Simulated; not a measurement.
# Tb2Os2O6, PBE: a self-consistent calculation at fixed positions

Program: an electronic-structure code (development build), plane waves with its own PAW datasets. The cell is a known structure type with other elements put in, then strained and with its atoms displaced. It was generated, and needn't be a real material.

## Input

Lengths are in Å, energies in eV and positions fractional. Keys for the starting density, mixing and convergence are left out.

```yaml
crystal:
  lattice:
    - [2.192819, -4.92876, 0.018393]
    - [-0.020453, 2.96177, -4.558666]
    - [6.56846, -0.020519, 0.016592]
  atoms:
    - { symbol: Tb, position: [0.997555, 0.992289, 0.001087] }
    - { symbol: Tb, position: [0.985002, 0.479546, 0.5158] }
    - { symbol: Os, position: [0.494896, 0.756846, 0.750771] }
    - { symbol: Os, position: [0.49427, 0.237072, 0.256826] }
    - { symbol: O, position: [0.976291, 0.736932, 0.758674] }
    - { symbol: O, position: [0.500882, 0.239049, 0.741884] }
    - { symbol: O, position: [0.009306, 0.248829, 0.753423] }
    - { symbol: O, position: [0.987333, 0.219626, 0.252017] }
    - { symbol: O, position: [0.504091, 0.763231, 0.256087] }
    - { symbol: O, position: [0.005944, 0.739342, 0.234417] }
kpoints:
  mp_grid: { grid: [5, 4, 3], shift: [0.0, 0.5, 0.0] }
magnetization:
  spin_polarized: false
scf:
  occupations: { method: fermi_dirac }
  lower_state_search: "off"
hamiltonian:
  pseudopotentials: { kind: paw }
  xc: pbe
basis:
  ecutwfc: 420
```

## Result

- Free energy: -46038.7180 eV per cell, -4603.8718 eV per atom (its zero depends on the PAW datasets)
- Energy extrapolated to zero smearing: -46037.9905 eV per cell
- Valence electrons: 106
- k-points at the start of the run: 30
- Spin: not polarised

Electrons near each atom are the smooth valence density's integral over a sphere (radii in Å: Tb 1.40, Os 1.40, O 0.95). The spheres may overlap, only waves up to 11 Å⁻¹ are summed, and the values aren't ionic charges.

| Atom | Electrons |
|---|---|
| Tb 1 | 17.53 |
| Tb 2 | 17.37 |
| Os 3 | 14.03 |
| Os 4 | 14.01 |
| O 5 | 5.56 |
| O 6 | 5.57 |
| O 7 | 5.56 |
| O 8 | 5.54 |
| O 9 | 5.52 |
| O 10 | 5.51 |

Long-wave Fourier components of the smooth valence density, as its integral over the cell times exp(-iG·r), in electrons:

| h k l | d, Å | Re | Im |
|---|---|---|---|
| 0 0 1 | 5.801 | -0.02 | 1.51 |
| 0 1 0 | 4.551 | 2.69 | -1.08 |
| 1 -1 0 | 4.525 | -1.42 | 0.01 |
| 1 0 1 | 4.500 | 1.60 | 0.18 |
| 1 -1 1 | 4.141 | 15.5 | -2.37 |
| 1 0 0 | 4.120 | 15.5 | 1.61 |
| 0 1 1 | 4.117 | 15.5 | 0.84 |
| 0 1 -1 | 3.211 | 33.5 | 5.94 |
| 1 -1 -1 | 3.182 | 33.8 | 0.12 |
| 1 0 2 | 3.174 | 33.7 | -2.22 |
| 0 0 2 | 2.901 | -20.7 | -1.77 |
| 1 -1 2 | 2.803 | 0.50 | 2.00 |
| 1 0 -1 | 2.797 | 1.75 | -1.81 |
| 0 1 2 | 2.783 | -1.35 | 1.23 |

This state isn't known to be the ground state.
